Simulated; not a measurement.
# TmRh2Al2, LDA: a self-consistent calculation at fixed positions

Program: an electronic-structure code (development build), plane waves with its own PAW datasets. The cell is a known structure type with other elements put in, at an estimated volume. It was generated, and needn't be a real material.

## Input

Lengths are in Å, energies in eV and positions fractional. Keys for the starting density, mixing and convergence are left out.

```yaml
crystal:
  lattice:
    - [0.0, 3.983299, 0.0]
    - [3.983299, 0.0, 0.0]
    - [1.99165, 1.99165, -4.802704]
  atoms:
    - { symbol: Tm, position: [0.0, 0.0, 0.0] }
    - { symbol: Rh, position: [0.75, 0.25, 0.5] }
    - { symbol: Rh, position: [0.25, 0.75, 0.5] }
    - { symbol: Al, position: [0.375, 0.375, 0.25] }
    - { symbol: Al, position: [0.625, 0.625, 0.75] }
kpoints:
  mp_grid: { grid: [5, 5, 4], shift: [0.0, 0.0, 0.5] }
magnetization:
  spin_polarized: false
scf:
  occupations: { method: fermi_dirac, width: 0.0578 }
  lower_state_search: "off"
hamiltonian:
  pseudopotentials: { kind: paw }
  xc: lda
basis:
  ecutwfc: 420
```

## Result

- Free energy: -26268.4652 eV per cell, -5253.6930 eV per atom (its zero depends on the PAW datasets)
- Energy extrapolated to zero smearing: -26268.3751 eV per cell
- Valence electrons: 63
- k-points at the start of the run: 30
- Spin: not polarised

Electrons near each atom are the smooth valence density's integral over a sphere (radii in Å: Tm 1.40, Rh 1.40, Al 1.40). The spheres may overlap, only waves up to 11 Å⁻¹ are summed, and the values aren't ionic charges.

| Atom | Electrons |
|---|---|
| Tm 1 | 20.96 |
| Rh 2 | 16.76 |
| Rh 3 | 16.76 |
| Al 4 | 3.13 |
| Al 5 | 3.13 |

Long-wave Fourier components of the smooth valence density, as its integral over the cell times exp(-iG·r), in electrons:

| h k l | d, Å | Re | Im |
|---|---|---|---|
| 0 0 1 | 4.803 | -8.88 | 0.00 |
| 0 1 0 | 3.679 | 16.0 | 0.00 |
| 1 0 0 | 3.679 | 16.0 | 0.00 |
| 0 1 1 | 3.679 | 16.0 | 0.00 |
| 1 0 1 | 3.679 | 16.0 | 0.00 |
| 1 -1 0 | 2.817 | -4.26 | 0.00 |
| 1 1 1 | 2.817 | -4.26 | 0.00 |
| 0 1 -1 | 2.495 | 14.3 | 0.00 |
| 1 0 -1 | 2.495 | 14.3 | 0.00 |
| 0 1 2 | 2.495 | 14.3 | 0.00 |
| 1 0 2 | 2.495 | 14.3 | 0.00 |
| 1 1 0 | 2.430 | 31.0 | 0.00 |
| 1 1 2 | 2.430 | 31.0 | 0.00 |
| 1 -1 1 | 2.430 | 31.0 | 0.00 |

This state isn't known to be the ground state.
